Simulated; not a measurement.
# Sb12Ti4, PBE: a self-consistent calculation at fixed positions

Program: an electronic-structure code (development build), plane waves with its own PAW datasets. The cell is a known structure type with other elements put in, then strained and with its atoms displaced. It was generated, and needn't be a real material.

## Input

Lengths are in Å, energies in eV and positions fractional. Keys for the starting density, mixing and convergence are left out.

```yaml
crystal:
  lattice:
    - [-4.478807, 4.796461, 4.497077]
    - [4.651763, -4.819717, 4.693289]
    - [4.408093, 4.749002, -4.520332]
  atoms:
    - { symbol: Sb, position: [0.493738, 0.152329, 0.35092] }
    - { symbol: Sb, position: [0.800823, 0.148599, 0.65107] }
    - { symbol: Sb, position: [0.502732, 0.849424, 0.65196] }
    - { symbol: Sb, position: [0.187963, 0.849121, 0.347425] }
    - { symbol: Sb, position: [0.336323, 0.490416, 0.154992] }
    - { symbol: Sb, position: [0.652239, 0.81446, 0.158069] }
    - { symbol: Sb, position: [0.649484, 0.502566, 0.844825] }
    - { symbol: Sb, position: [0.340798, 0.187493, 0.845644] }
    - { symbol: Sb, position: [0.149709, 0.347738, 0.497058] }
    - { symbol: Sb, position: [0.168676, 0.653829, 0.811516] }
    - { symbol: Sb, position: [0.832962, 0.647448, 0.494053] }
    - { symbol: Sb, position: [0.832264, 0.337749, 0.180065] }
    - { symbol: Ti, position: [0.495917, 0.500565, 0.501814] }
    - { symbol: Ti, position: [0.002983, 0.001397, 0.496676] }
    - { symbol: Ti, position: [0.498925, 0.004811, 0.014736] }
    - { symbol: Ti, position: [0.009946, 0.507896, 0.010322] }
kpoints:
  mp_grid: { grid: [3, 3, 3], shift: [0.5, 0.5, 0.5] }
magnetization:
  spin_polarized: false
scf:
  occupations: { method: fermi_dirac }
  lower_state_search: "off"
hamiltonian:
  pseudopotentials: { kind: paw }
  xc: pbe
basis:
  ecutwfc: 420
```

## Result

- Free energy: -87809.4169 eV per cell, -5488.0886 eV per atom (its zero depends on the PAW datasets)
- Energy extrapolated to zero smearing: -87809.1885 eV per cell
- Valence electrons: 228
- k-points at the start of the run: 14
- Spin: not polarised

Electrons near each atom are the smooth valence density's integral over a sphere (radii in Å: Sb 1.40, Ti 1.40). The spheres may overlap, only waves up to 11 Å⁻¹ are summed, and the values aren't ionic charges.

| Atom | Electrons |
|---|---|
| Sb 1 | 13.32 |
| Sb 2 | 13.26 |
| Sb 3 | 13.26 |
| Sb 4 | 13.34 |
| Sb 5 | 13.26 |
| Sb 6 | 13.23 |
| Sb 7 | 13.22 |
| Sb 8 | 13.23 |
| Sb 9 | 13.29 |
| Sb 10 | 13.28 |
| Sb 11 | 13.23 |
| Sb 12 | 13.28 |
| Ti 13 | 11.29 |
| Ti 14 | 11.21 |
| Ti 15 | 11.28 |
| Ti 16 | 11.20 |

Long-wave Fourier components of the smooth valence density, as its integral over the cell times exp(-iG·r), in electrons:

| h k l | d, Å | Re | Im |
|---|---|---|---|
| 0 1 -1 | 6.633 | -16.6 | 0.28 |
| 1 -1 0 | 6.619 | -16.3 | 1.20 |
| 1 0 0 | 6.603 | -19.2 | -1.40 |
| 0 1 0 | 6.574 | -15.1 | -1.07 |
| 0 0 1 | 6.520 | -17.0 | -2.32 |
| 1 0 -1 | 6.330 | -15.6 | 0.20 |
| 1 -1 1 | 4.772 | -27.4 | 1.06 |
| 1 1 -1 | 4.593 | -24.7 | -0.43 |
| 1 -1 -1 | 4.527 | -24.4 | -0.84 |
| 1 -2 1 | 3.888 | -11.7 | 1.57 |
| 1 0 1 | 3.836 | -11.9 | -2.33 |
| 0 2 -1 | 3.829 | -17.1 | 0.05 |
| 2 -1 0 | 3.824 | -11.5 | 0.98 |
| 1 -2 0 | 3.807 | -13.6 | -1.35 |

This state isn't known to be the ground state.
